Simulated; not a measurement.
# NiCl3, r2SCAN: a self-consistent calculation at fixed positions

Program: an electronic-structure code (development build), plane waves with its own PAW datasets. The system is an isolated atom, molecule or cluster in a periodic box.

## Input

Lengths are in Å, energies in eV and positions fractional. Keys for the starting density, mixing and convergence are left out.

```yaml
crystal:
  lattice:
    - [8.714322, 0.0, 0.0]
    - [0.0, 10.37895, 0.0]
    - [0.0, 0.0, 10.426538]
  atoms:
    - { symbol: Ni, position: [0.408643511, 0.456973223, 0.492746269], spin: 2 }
    - { symbol: Cl, position: [0.593291435, 0.464280957, 0.33992006] }
    - { symbol: Cl, position: [0.406708565, 0.658521393, 0.58498648] }
    - { symbol: Cl, position: [0.507415454, 0.341478607, 0.66007994] }
kpoints:
  mp_grid: { grid: [1, 1, 1], shift: [0.0, 0.0, 0.0] }
magnetization:
  spin_polarized: true
scf:
  occupations: { method: fermi_dirac }
hamiltonian:
  pseudopotentials: { kind: paw }
  xc: r2scan
basis:
  ecutwfc: 500
```

## Result

- Free energy: -9096.1850 eV per cell, -2274.0463 eV per atom (its zero depends on the PAW datasets)
- Energy extrapolated to zero smearing: -9096.0902 eV per cell
- Valence electrons: 39
- k-points at the start of the run: 1
- Spin: collinear
- Total spin moment of the cell: about 3.0 μB

Electrons near each atom are the smooth valence density's integral over a sphere (radii in Å: Ni 1.38, Cl 1.28). The spheres may overlap, only waves up to 11 Å⁻¹ are summed, and the values aren't ionic charges. The spin moments are the program's own, from other spheres that don't overlap.

| Atom | Electrons | Spin moment, μB |
|---|---|---|
| Ni 1 | 17.06 | 1.66 |
| Cl 2 | 6.09 | 0.28 |
| Cl 3 | 6.07 | 0.32 |
| Cl 4 | 6.07 | 0.31 |

Long-wave Fourier components of the smooth valence density, as its integral over the cell times exp(-iG·r), in electrons:

| h k l | d, Å | Re | Im |
|---|---|---|---|
| 0 0 1 | 10.427 | -30.1 | 2.67 |
| 0 1 0 | 10.379 | -30.3 | -6.02 |
| 1 0 0 | 8.714 | -31.7 | -8.80 |
| 0 1 1 | 7.356 | 24.5 | 4.67 |
| 0 1 -1 | 7.356 | 23.7 | 2.22 |
| 1 0 1 | 6.686 | 28.3 | 6.98 |
| 1 0 -1 | 6.686 | 20.3 | 12.6 |
| 1 1 0 | 6.674 | 26.0 | 12.7 |
| 1 -1 0 | 6.674 | 23.0 | 1.23 |
| 1 1 1 | 5.621 | -24.1 | -10.9 |
| 1 1 -1 | 5.621 | -16.1 | -11.8 |
| 1 -1 1 | 5.621 | -21.0 | -6.34 |
| 1 -1 -1 | 5.621 | -16.9 | -3.16 |
| 0 0 2 | 5.213 | 13.7 | -3.52 |

This state isn't known to be the ground state.
